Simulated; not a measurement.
# Al2Lu, r2SCAN: a self-consistent calculation at fixed positions

Program: an electronic-structure code (development build), plane waves with its own PAW datasets. The cell is a known structure type with other elements put in, at an estimated volume, with no exact symmetry. It was generated, and needn't be a real material.

## Input

Lengths are in Å, energies in eV and positions fractional. Keys for the starting density, mixing and convergence are left out.

```yaml
crystal:
  lattice:
    - [4.37922787, 0.03043692, 0.03479737]
    - [-2.16325441, 3.80612177, -0.0029462]
    - [0.03300571, 0.0158287, 4.16932055]
  atoms:
    - { symbol: Al, position: [0.3139, 0.695272, 0.440468] }
    - { symbol: Al, position: [0.691428, 0.39746, 0.448842] }
    - { symbol: Lu, position: [0.982088, 0.952802, 0.037508] }
kpoints:
  mp_grid: { grid: [5, 5, 4], shift: [0.0, 0.5, 0.5] }
magnetization:
  spin_polarized: false
scf:
  occupations: { method: fermi_dirac }
  lower_state_search: "off"
hamiltonian:
  pseudopotentials: { kind: paw }
  xc: r2scan
basis:
  ecutwfc: 500
```

## Result

- Free energy: -15824.7893 eV per cell, -5274.9298 eV per atom (its zero depends on the PAW datasets)
- Energy extrapolated to zero smearing: -15824.7691 eV per cell
- Valence electrons: 31
- k-points at the start of the run: 50
- Spin: not polarised

Electrons near each atom are the smooth valence density's integral over a sphere (radii in Å: Al 1.40, Lu 1.40). The spheres may overlap, only waves up to 11 Å⁻¹ are summed, and the values aren't ionic charges.

| Atom | Electrons |
|---|---|
| Al 1 | 2.22 |
| Al 2 | 2.23 |
| Lu 3 | 22.80 |

Long-wave Fourier components of the smooth valence density, as its integral over the cell times exp(-iG·r), in electrons:

| h k l | d, Å | Re | Im |
|---|---|---|---|
| 0 0 1 | 4.169 | 17.0 | -5.66 |
| 1 0 0 | 3.822 | 18.4 | 2.20 |
| 0 1 0 | 3.821 | 17.2 | 6.09 |
| 1 -1 0 | 3.777 | 17.8 | -3.88 |
| 1 0 1 | 2.842 | 16.7 | -1.96 |
| 0 1 1 | 2.827 | 17.0 | 1.02 |
| 1 -1 1 | 2.813 | 15.3 | -6.46 |
| 0 1 -1 | 2.807 | 14.4 | 8.04 |
| 1 0 -1 | 2.793 | 15.6 | 5.49 |
| 1 -1 -1 | 2.785 | 16.7 | 0.83 |
| 1 1 0 | 2.215 | 12.5 | 5.56 |
| 2 -1 0 | 2.189 | 13.4 | -1.04 |
| 1 -2 0 | 2.189 | 12.0 | -6.41 |
| 0 0 2 | 2.084 | 11.5 | -5.98 |

This state isn't known to be the ground state.
